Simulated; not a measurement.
# Lu2I2O2, r2SCAN: a self-consistent calculation at fixed positions

Program: an electronic-structure code (development build), plane waves with its own PAW datasets. The cell is strained, with displaced atoms. It was generated, and needn't be a real material.

## Input

Lengths are in Å, energies in eV and positions fractional. Keys for the starting density, mixing and convergence are left out.

```yaml
crystal:
  lattice:
    - [3.77738, 0.052056, -0.003559]
    - [0.052056, 3.905046, -0.000555]
    - [-0.008477, -0.001322, 9.067205]
  atoms:
    - { symbol: Lu, position: [0.710243, 0.69696, 0.357028], spin: 0.1667 }
    - { symbol: Lu, position: [0.208021, 0.255308, 0.624229], spin: 0.1667 }
    - { symbol: I, position: [0.19642, 0.236482, 0.165939], spin: 0.1667 }
    - { symbol: I, position: [0.821879, 0.747606, 0.845366], spin: 0.1667 }
    - { symbol: O, position: [0.752091, 0.262601, 0.515194], spin: 0.1667 }
    - { symbol: O, position: [0.310082, 0.772819, 0.519399], spin: 0.1667 }
kpoints:
  mp_grid: { grid: [5, 5, 2], shift: [0.5, 0.5, 0.5] }
magnetization:
  spin_polarized: true
scf:
  occupations: { method: fermi_dirac, width: 0.0552 }
hamiltonian:
  pseudopotentials: { kind: paw }
  xc: r2scan
basis:
  ecutwfc: 500
total_charge: 1.0
```

## Result

- Free energy: -45700.8553 eV per cell, -7616.8092 eV per atom (its zero depends on the PAW datasets)
- Energy extrapolated to zero smearing: -45700.8356 eV per cell
- Valence electrons: 95
- k-points at the start of the run: 25
- Spin: collinear
- Total spin moment of the cell: about 1.0 μB

Electrons near each atom are the smooth valence density's integral over a sphere (radii in Å: Lu 1.40, I 1.40, O 0.95). The spheres may overlap, only waves up to 11 Å⁻¹ are summed, and the values aren't ionic charges. The spin moments are the program's own, from other spheres that don't overlap.

| Atom | Electrons | Spin moment, μB |
|---|---|---|
| Lu 1 | 22.77 | 0.00 |
| Lu 2 | 23.11 | 0.02 |
| I 3 | 15.06 | 0.08 |
| I 4 | 14.95 | 0.40 |
| O 5 | 5.75 | 0.13 |
| O 6 | 5.71 | 0.17 |

Long-wave Fourier components of the smooth valence density, as its integral over the cell times exp(-iG·r), in electrons:

| h k l | d, Å | Re | Im |
|---|---|---|---|
| 0 0 1 | 9.067 | -26.2 | -1.18 |
| 0 0 2 | 4.534 | -5.04 | -2.18 |
| 0 1 0 | 3.904 | -5.86 | -1.16 |
| 1 0 0 | 3.776 | 7.68 | -0.15 |
| 0 1 -1 | 3.586 | -3.02 | -0.36 |
| 0 1 1 | 3.585 | 11.7 | 6.48 |
| 1 0 -1 | 3.488 | -3.15 | -6.09 |
| 1 0 1 | 3.484 | 14.8 | 9.20 |
| 0 0 3 | 3.022 | -1.04 | 10.1 |
| 0 1 -2 | 2.959 | 51.6 | 3.26 |
| 0 1 2 | 2.958 | -49.2 | -8.38 |
| 1 0 -2 | 2.904 | 44.8 | 4.84 |
| 1 0 2 | 2.899 | -52.4 | -9.00 |
| 1 1 0 | 2.752 | -38.4 | -15.1 |

This state isn't known to be the ground state.
